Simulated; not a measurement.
# Nd2Fe2Si4, PBE: a self-consistent calculation at fixed positions

Program: an electronic-structure code (development build), plane waves with its own PAW datasets. The cell matches entry 1008444 of the Crystallography Open Database, at 1.050 times its volume per atom.

## Input

Lengths are in Å, energies in eV and positions fractional. Keys for the starting density, mixing and convergence are left out.

```yaml
crystal:
  lattice:
    - [2.06910138, 8.58534797, 0.0]
    - [2.06910138, -8.58534797, 0.0]
    - [0.0, 0.0, -4.06096715]
  atoms:
    - { symbol: Nd, position: [0.1043, 0.8957, 0.75], spin: 3.0 }
    - { symbol: Nd, position: [0.8957, 0.1043, 0.25], spin: -3.0 }
    - { symbol: Fe, position: [0.7502, 0.2498, 0.75], spin: 4.0 }
    - { symbol: Fe, position: [0.2498, 0.7502, 0.25], spin: -4.0 }
    - { symbol: Si, position: [0.464, 0.536, 0.75] }
    - { symbol: Si, position: [0.536, 0.464, 0.25] }
    - { symbol: Si, position: [0.319, 0.681, 0.75] }
    - { symbol: Si, position: [0.681, 0.319, 0.25] }
kpoints:
  mp_grid: { grid: [5, 5, 5], shift: [0.5, 0.5, 0.0] }
magnetization:
  spin_polarized: true
scf:
  occupations: { method: methfessel_paxton, width: 0.1047 }
hamiltonian:
  pseudopotentials: { kind: paw }
  xc: pbe
basis:
  ecutwfc: 420
```

## Result

- Free energy: -26170.9200 eV per cell, -3271.3650 eV per atom (its zero depends on the PAW datasets)
- Energy extrapolated to zero smearing: -26170.9226 eV per cell
- Valence electrons: 76
- k-points at the start of the run: 27
- Spin: collinear
- Total spin moment of the cell: about -0.7 μB

Electrons near each atom are the smooth valence density's integral over a sphere (radii in Å: Nd 1.40, Fe 1.40, Si 1.40). The spheres may overlap, only waves up to 11 Å⁻¹ are summed, and the values aren't ionic charges. The spin moments are the program's own, from other spheres that don't overlap.

| Atom | Electrons | Spin moment, μB |
|---|---|---|
| Nd 1 | 11.56 | 3.14 |
| Nd 2 | 11.56 | -3.15 |
| Fe 3 | 15.89 | 0.62 |
| Fe 4 | 15.87 | -1.24 |
| Si 5 | 3.51 | 0.00 |
| Si 6 | 3.51 | 0.00 |
| Si 7 | 3.67 | 0.02 |
| Si 8 | 3.67 | 0.00 |

Long-wave Fourier components of the smooth valence density, as its integral over the cell times exp(-iG·r), in electrons:

| h k l | d, Å | Re | Im |
|---|---|---|---|
| 1 -1 0 | 8.585 | -22.4 | 0.00 |
| 2 -2 0 | 4.293 | 12.8 | 0.01 |
| 0 1 0 | 4.023 | 8.61 | -0.01 |
| 1 0 0 | 4.023 | 8.61 | 0.01 |
| 1 -1 1 | 3.671 | 11.6 | -0.02 |
| 1 -1 -1 | 3.671 | -11.6 | 0.02 |
| 1 -2 0 | 3.353 | -5.25 | -0.01 |
| 2 -1 0 | 3.353 | -5.25 | -0.01 |
| 2 -2 1 | 2.950 | 6.86 | 0.01 |
| 2 -2 -1 | 2.950 | -6.86 | -0.01 |
| 3 -3 0 | 2.862 | -28.8 | 0.00 |
| 0 1 1 | 2.858 | 12.7 | 0.00 |
| 0 1 -1 | 2.858 | -12.7 | 0.00 |
| 1 0 1 | 2.858 | -12.7 | 0.00 |

A later search on this cell and these settings reached a state 3.2 meV per atom lower, so the state above isn't the ground state. An open f shell has many self-consistent states, and a run often ends in a higher one.
